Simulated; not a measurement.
# O4Ge2Cl5, r2SCAN: a self-consistent calculation at fixed positions

Program: an electronic-structure code (development build), plane waves with its own PAW datasets. The cell is a known structure type with other elements put in, then strained and with its atoms displaced. It was generated, and needn't be a real material.

## Input

Lengths are in Å, energies in eV and positions fractional. Keys for the starting density, mixing and convergence are left out.

```yaml
crystal:
  lattice:
    - [5.941086, 0.017227, 0.026204]
    - [-0.521428, 6.184365, -0.035773]
    - [-1.39592, 2.553455, 7.383548]
  atoms:
    - { symbol: O, position: [0.126234, 0.454459, 0.539669] }
    - { symbol: Ge, position: [0.357104, 0.544948, 0.436619] }
    - { symbol: Cl, position: [0.597276, 0.700844, 0.593831] }
    - { symbol: Cl, position: [0.951187, 0.03033, 0.275984] }
    - { symbol: Cl, position: [0.168462, 0.863236, 0.80852] }
    - { symbol: O, position: [0.505792, 0.285935, 0.434169] }
    - { symbol: Cl, position: [0.782102, 0.668523, 0.075603] }
    - { symbol: O, position: [0.863574, 0.214223, 0.850875] }
    - { symbol: O, position: [0.314543, 0.744134, 0.208772] }
    - { symbol: Ge, position: [0.991351, 0.989901, 0.016336] }
    - { symbol: Cl, position: [0.333168, 0.235666, 0.008592] }
kpoints:
  mp_grid: { grid: [3, 3, 3], shift: [0.5, 0.0, 0.0] }
magnetization:
  spin_polarized: false
scf:
  occupations: { method: gaussian, width: 0.023 }
  lower_state_search: "off"
hamiltonian:
  pseudopotentials: { kind: paw }
  xc: r2scan
basis:
  ecutwfc: 500
```

## Result

- Free energy: -16286.6969 eV per cell, -1480.6088 eV per atom (its zero depends on the PAW datasets)
- Energy extrapolated to zero smearing: -16286.6924 eV per cell
- Valence electrons: 87
- k-points at the start of the run: 14
- Spin: not polarised

Electrons near each atom are the smooth valence density's integral over a sphere (radii in Å: O 0.95, Ge 1.40, Cl 1.28). The spheres may overlap, only waves up to 11 Å⁻¹ are summed, and the values aren't ionic charges.

| Atom | Electrons |
|---|---|
| O 1 | 5.53 |
| Ge 2 | 14.36 |
| Cl 3 | 6.18 |
| Cl 4 | 6.12 |
| Cl 5 | 5.99 |
| O 6 | 5.32 |
| Cl 7 | 6.11 |
| O 8 | 5.51 |
| O 9 | 5.47 |
| Ge 10 | 13.70 |
| Cl 11 | 5.96 |

Long-wave Fourier components of the smooth valence density, as its integral over the cell times exp(-iG·r), in electrons:

| h k l | d, Å | Re | Im |
|---|---|---|---|
| 0 0 1 | 7.403 | 2.71 | -8.06 |
| 0 1 0 | 5.857 | 0.27 | 5.35 |
| 1 0 0 | 5.852 | 6.29 | -12.8 |
| 0 1 1 | 5.543 | 32.6 | 0.18 |
| 1 0 -1 | 4.976 | 27.2 | 4.96 |
| 1 -1 -1 | 4.338 | 5.49 | -9.21 |
| 1 0 1 | 4.283 | 17.7 | 13.3 |
| 1 -1 0 | 4.196 | 19.9 | 10.7 |
| 1 1 0 | 4.085 | 24.8 | 6.21 |
| 0 1 -1 | 4.008 | 23.1 | -2.76 |
| 1 1 1 | 3.769 | 10.6 | -14.8 |
| 0 1 2 | 3.716 | 2.94 | -7.16 |
| 0 0 2 | 3.702 | 20.6 | 5.05 |
| 1 1 -1 | 3.411 | -3.09 | -3.29 |

This state isn't known to be the ground state.
